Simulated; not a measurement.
# NaBr6YCs2, r2SCAN: a self-consistent calculation at fixed positions

Program: an electronic-structure code (development build), plane waves with its own PAW datasets. The cell is strained, with displaced atoms. It was generated, and needn't be a real material.

## Input

Lengths are in Å, energies in eV and positions fractional. Keys for the starting density, mixing and convergence are left out.

```yaml
crystal:
  lattice:
    - [0.003842, 5.724275, 5.728205]
    - [5.723357, 0.001915, 5.730132]
    - [5.725109, 5.727955, 0.000162]
  atoms:
    - { symbol: Na, position: [0.498948, 0.502667, 0.507436] }
    - { symbol: Br, position: [0.741001, 0.249246, 0.244373] }
    - { symbol: Br, position: [0.240124, 0.74812, 0.26767] }
    - { symbol: Br, position: [0.236216, 0.774723, 0.759118] }
    - { symbol: Br, position: [0.753636, 0.25377, 0.757995] }
    - { symbol: Br, position: [0.244164, 0.232803, 0.764303] }
    - { symbol: Br, position: [0.760175, 0.753382, 0.243028] }
    - { symbol: "Y", position: [0.996971, 0.989981, 0.999783] }
    - { symbol: Cs, position: [0.246014, 0.254331, 0.237979] }
    - { symbol: Cs, position: [0.75269, 0.734374, 0.759167] }
kpoints:
  mp_grid: { grid: [3, 3, 3], shift: [0.0, 0.0, 0.0] }
magnetization:
  spin_polarized: false
scf:
  occupations: { method: cold, width: 0.0404 }
  lower_state_search: "off"
hamiltonian:
  pseudopotentials: { kind: paw }
  xc: r2scan
basis:
  ecutwfc: 500
```

## Result

- Free energy: -33498.2534 eV per cell, -3349.8253 eV per atom (its zero depends on the PAW datasets)
- Energy extrapolated to zero smearing: -33498.2534 eV per cell
- Valence electrons: 80
- k-points at the start of the run: 14
- Spin: not polarised

Electrons near each atom are the smooth valence density's integral over a sphere (radii in Å: Na 1.40, Br 1.40, Y 1.40, Cs 1.40). The spheres may overlap, only waves up to 11 Å⁻¹ are summed, and the values aren't ionic charges.

| Atom | Electrons |
|---|---|
| Na 1 | 8.22 |
| Br 2 | 6.12 |
| Br 3 | 6.12 |
| Br 4 | 6.18 |
| Br 5 | 6.14 |
| Br 6 | 6.13 |
| Br 7 | 6.15 |
| Y 8 | 8.77 |
| Cs 9 | 6.66 |
| Cs 10 | 6.66 |

Long-wave Fourier components of the smooth valence density, as its integral over the cell times exp(-iG·r), in electrons:

| h k l | d, Å | Re | Im |
|---|---|---|---|
| 1 1 1 | 6.614 | 2.65 | 1.03 |
| 0 0 1 | 6.613 | 2.66 | 0.35 |
| 0 1 0 | 6.611 | 1.38 | 0.56 |
| 1 0 0 | 6.608 | 2.32 | 0.14 |
| 1 1 0 | 5.729 | 14.9 | -0.11 |
| 1 0 1 | 5.725 | 14.9 | 0.66 |
| 0 1 1 | 5.722 | 15.0 | -0.29 |
| 0 1 -1 | 4.050 | 14.7 | -0.93 |
| 1 2 1 | 4.049 | 14.8 | 0.96 |
| 1 1 2 | 4.049 | 14.8 | 1.78 |
| 2 1 1 | 4.049 | 14.6 | 1.82 |
| 1 0 -1 | 4.048 | 14.7 | 0.51 |
| 1 -1 0 | 4.045 | 14.7 | -2.45 |
| 2 2 1 | 3.454 | -0.50 | 1.36 |

This state isn't known to be the ground state.
